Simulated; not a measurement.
# Pb2Ti2O6, r2SCAN: a self-consistent calculation at fixed positions

Program: an electronic-structure code (development build), plane waves with its own PAW datasets. The cell matches entry 9011190 of the Crystallography Open Database, at 1.024 times its volume per atom.

## Input

Lengths are in Å, energies in eV and positions fractional. Keys for the starting density, mixing and convergence are left out.

```yaml
crystal:
  lattice:
    - [3.92555666, 0.0, 0.0]
    - [0.0, 7.85111332, 0.0]
    - [0.0, 0.0, 4.20372191]
  atoms:
    - { symbol: Pb, position: [0.0, 0.0, 0.0] }
    - { symbol: Pb, position: [0.0, 0.5, 0.0] }
    - { symbol: Ti, position: [0.5, 0.25, 0.54] }
    - { symbol: Ti, position: [0.5, 0.75, 0.54] }
    - { symbol: O, position: [0.5, 0.25, 0.118] }
    - { symbol: O, position: [0.5, 0.75, 0.118] }
    - { symbol: O, position: [0.5, 0.0, 0.621] }
    - { symbol: O, position: [0.5, 0.5, 0.621] }
    - { symbol: O, position: [0.0, 0.25, 0.621] }
    - { symbol: O, position: [0.0, 0.75, 0.621] }
kpoints:
  mp_grid: { grid: [5, 3, 4], shift: [0.0, 0.5, 0.0] }
magnetization:
  spin_polarized: true
scf:
  occupations: { method: fermi_dirac }
hamiltonian:
  pseudopotentials: { kind: paw }
  xc: r2scan
basis:
  ecutwfc: 500
```

## Result

- Free energy: -32271.7602 eV per cell, -3227.1760 eV per atom (its zero depends on the PAW datasets)
- Energy extrapolated to zero smearing: -32271.7602 eV per cell
- Valence electrons: 88
- k-points at the start of the run: 18
- Spin: collinear, with every site's spin moment under 0.01 μB

Electrons near each atom are the smooth valence density's integral over a sphere (radii in Å: Pb 1.40, Ti 1.40, O 0.95). The spheres may overlap, only waves up to 11 Å⁻¹ are summed, and the values aren't ionic charges.

| Atom | Electrons |
|---|---|
| Pb 1 | 11.80 |
| Pb 2 | 11.80 |
| Ti 3 | 11.88 |
| Ti 4 | 11.88 |
| O 5 | 5.72 |
| O 6 | 5.72 |
| O 7 | 5.73 |
| O 8 | 5.73 |
| O 9 | 5.73 |
| O 10 | 5.73 |

Long-wave Fourier components of the smooth valence density, as its integral over the cell times exp(-iG·r), in electrons:

| h k l | d, Å | Re | Im |
|---|---|---|---|
| 0 0 1 | 4.204 | -5.16 | 11.6 |
| 0 2 0 | 3.926 | -8.65 | 0.00 |
| 1 0 0 | 3.926 | -8.65 | 0.00 |
| 0 2 1 | 2.869 | 21.1 | 2.48 |
| 0 2 -1 | 2.869 | 21.1 | -2.48 |
| 1 0 1 | 2.869 | 21.1 | 2.48 |
| 1 0 -1 | 2.869 | 21.1 | -2.48 |
| 1 2 0 | 2.776 | 18.5 | 0.00 |
| 1 -2 0 | 2.776 | 18.5 | 0.00 |
| 1 2 1 | 2.316 | 15.9 | -12.3 |
| 1 2 -1 | 2.316 | 15.9 | 12.3 |
| 1 -2 1 | 2.316 | 15.9 | -12.3 |
| 1 -2 -1 | 2.316 | 15.9 | 12.3 |
| 0 0 2 | 2.102 | 19.4 | -24.5 |

This state isn't known to be the ground state.
